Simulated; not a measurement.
# HY2C, Hartree-Fock: a self-consistent calculation at fixed positions

Program: an electronic-structure code (development build), plane waves with its own PAW datasets. The cell is a crystal's, with a point defect. It was generated, and needn't be a real material.

## Input

Lengths are in Å, energies in eV and positions fractional. Keys for the starting density, mixing and convergence are left out.

```yaml
crystal:
  lattice:
    - [1.887089, 3.275011, 0.118427]
    - [-1.887089, 3.27501, 0.098879]
    - [0.03207, 0.205829, 6.155562]
  atoms:
    - { symbol: H, position: [0.309374, 0.321719, 0.589464] }
    - { symbol: "Y", position: [0.350525, 0.349838, 0.215773] }
    - { symbol: "Y", position: [0.709362, 0.591378, 0.763853] }
    - { symbol: C, position: [0.007527, 0.991677, 0.01588] }
kpoints:
  mp_grid: { grid: [3, 3, 2], shift: [0, 0, 0] }
magnetization:
  spin_polarized: false
scf:
  occupations: { method: fermi_dirac }
hamiltonian:
  pseudopotentials: { kind: paw }
  xc: hf
basis:
  ecutwfc: 420
```

## Result

The hybrid ran on the mesh above. Its free energy and density were then corrected to a 6×6×3 mesh, by adding the change that a PBE run showed between the two meshes.

- Free energy: -7871.5900 eV per cell, -1967.8975 eV per atom (its zero depends on the PAW datasets)
- Valence electrons: 27
- k-points at the start of the run: 10
- Spin: not polarised

Electrons near each atom are the smooth valence density's integral over a sphere (radii in Å: H 0.66, Y 1.40, C 1.06). The spheres may overlap, only waves up to 11 Å⁻¹ are summed, and the values aren't ionic charges.

| Atom | Electrons |
|---|---|
| H 1 | 0.69 |
| Y 2 | 8.78 |
| Y 3 | 8.65 |
| C 4 | 3.68 |

Long-wave Fourier components of the smooth valence density, as its integral over the cell times exp(-iG·r), in electrons:

| h k l | d, Å | Re | Im |
|---|---|---|---|
| 0 0 1 | 6.145 | 5.64 | 0.30 |
| 1 1 0 | 3.269 | -1.15 | 0.75 |
| 0 1 0 | 3.269 | -5.46 | -2.16 |
| 1 0 0 | 3.268 | -2.14 | -0.12 |
| 0 0 2 | 3.073 | -7.09 | -2.64 |
| 1 1 1 | 2.970 | 11.8 | -0.54 |
| 1 0 1 | 2.937 | -6.64 | 1.39 |
| 0 1 1 | 2.916 | -4.71 | -1.66 |
| 0 1 -1 | 2.858 | 7.74 | 1.82 |
| 1 0 -1 | 2.836 | 9.94 | -1.00 |
| 1 1 -1 | 2.810 | -6.56 | 0.62 |
| 1 1 2 | 2.317 | 6.06 | 0.81 |
| 1 0 2 | 2.287 | 1.94 | -0.50 |
| 0 1 2 | 2.267 | 4.28 | 0.90 |

This state isn't known to be the ground state.
